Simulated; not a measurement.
# La2Fe2As2O2, a composed functional: a self-consistent calculation at fixed positions

Program: an electronic-structure code (development build), plane waves with its own PAW datasets. The cell matches entry 4107570 of the Crystallography Open Database, at 0.999 times its volume per atom.

## Input

Lengths are in Å, energies in eV and positions fractional. Keys for the starting density, mixing and convergence are left out.

```yaml
crystal:
  lattice:
    - [4.033772, 0.0, 0.0]
    - [0.0, 4.033772, 0.0]
    - [0.0, 0.0, 8.737525]
  atoms:
    - { symbol: La, position: [0.25, 0.25, 0.14154] }
    - { symbol: La, position: [0.75, 0.75, 0.85846] }
    - { symbol: Fe, position: [0.75, 0.25, 0.5] }
    - { symbol: Fe, position: [0.25, 0.75, 0.5] }
    - { symbol: As, position: [0.25, 0.25, 0.6512] }
    - { symbol: As, position: [0.75, 0.75, 0.3488] }
    - { symbol: O, position: [0.75, 0.25, 0.0] }
    - { symbol: O, position: [0.25, 0.75, 0.0] }
kpoints:
  mp_grid: { grid: [5, 5, 2], shift: [0.5, 0.5, 0.0] }
magnetization:
  spin_polarized: false
scf:
  occupations: { method: fermi_dirac }
  lower_state_search: "off"
hamiltonian:
  pseudopotentials: { kind: paw }
  xc: { exchange: r2scan, correlation: pbesol }
basis:
  ecutwfc: 500
```

## Result

- Free energy: -32419.2727 eV per cell, -4052.4091 eV per atom (its zero depends on the PAW datasets)
- Energy extrapolated to zero smearing: -32419.2070 eV per cell
- Valence electrons: 96
- k-points at the start of the run: 12
- Spin: not polarised

Electrons near each atom are the smooth valence density's integral over a sphere (radii in Å: La 1.40, Fe 1.40, As 1.40, O 0.95). The spheres may overlap, only waves up to 11 Å⁻¹ are summed, and the values aren't ionic charges.

| Atom | Electrons |
|---|---|
| La 1 | 8.26 |
| La 2 | 8.26 |
| Fe 3 | 15.77 |
| Fe 4 | 15.77 |
| As 5 | 14.36 |
| As 6 | 14.36 |
| O 7 | 5.79 |
| O 8 | 5.79 |

Long-wave Fourier components of the smooth valence density, as its integral over the cell times exp(-iG·r), in electrons:

| h k l | d, Å | Re | Im |
|---|---|---|---|
| 0 0 1 | 8.738 | -23.4 | 0.00 |
| 0 0 2 | 4.369 | 27.3 | 0.00 |
| 0 1 1 | 3.662 | 10.2 | 0.00 |
| 0 1 -1 | 3.662 | -10.2 | 0.00 |
| 1 0 1 | 3.662 | 10.2 | 0.00 |
| 1 0 -1 | 3.662 | -10.2 | 0.00 |
| 0 1 2 | 2.964 | -26.6 | 0.00 |
| 0 1 -2 | 2.964 | 26.6 | 0.00 |
| 1 0 2 | 2.964 | -26.6 | 0.00 |
| 1 0 -2 | 2.964 | 26.6 | 0.00 |
| 0 0 3 | 2.913 | -1.30 | 0.00 |
| 1 1 0 | 2.852 | 4.28 | 0.00 |
| 1 -1 0 | 2.852 | -4.28 | 0.00 |
| 1 1 1 | 2.712 | -6.29 | 0.00 |

This state isn't known to be the ground state.
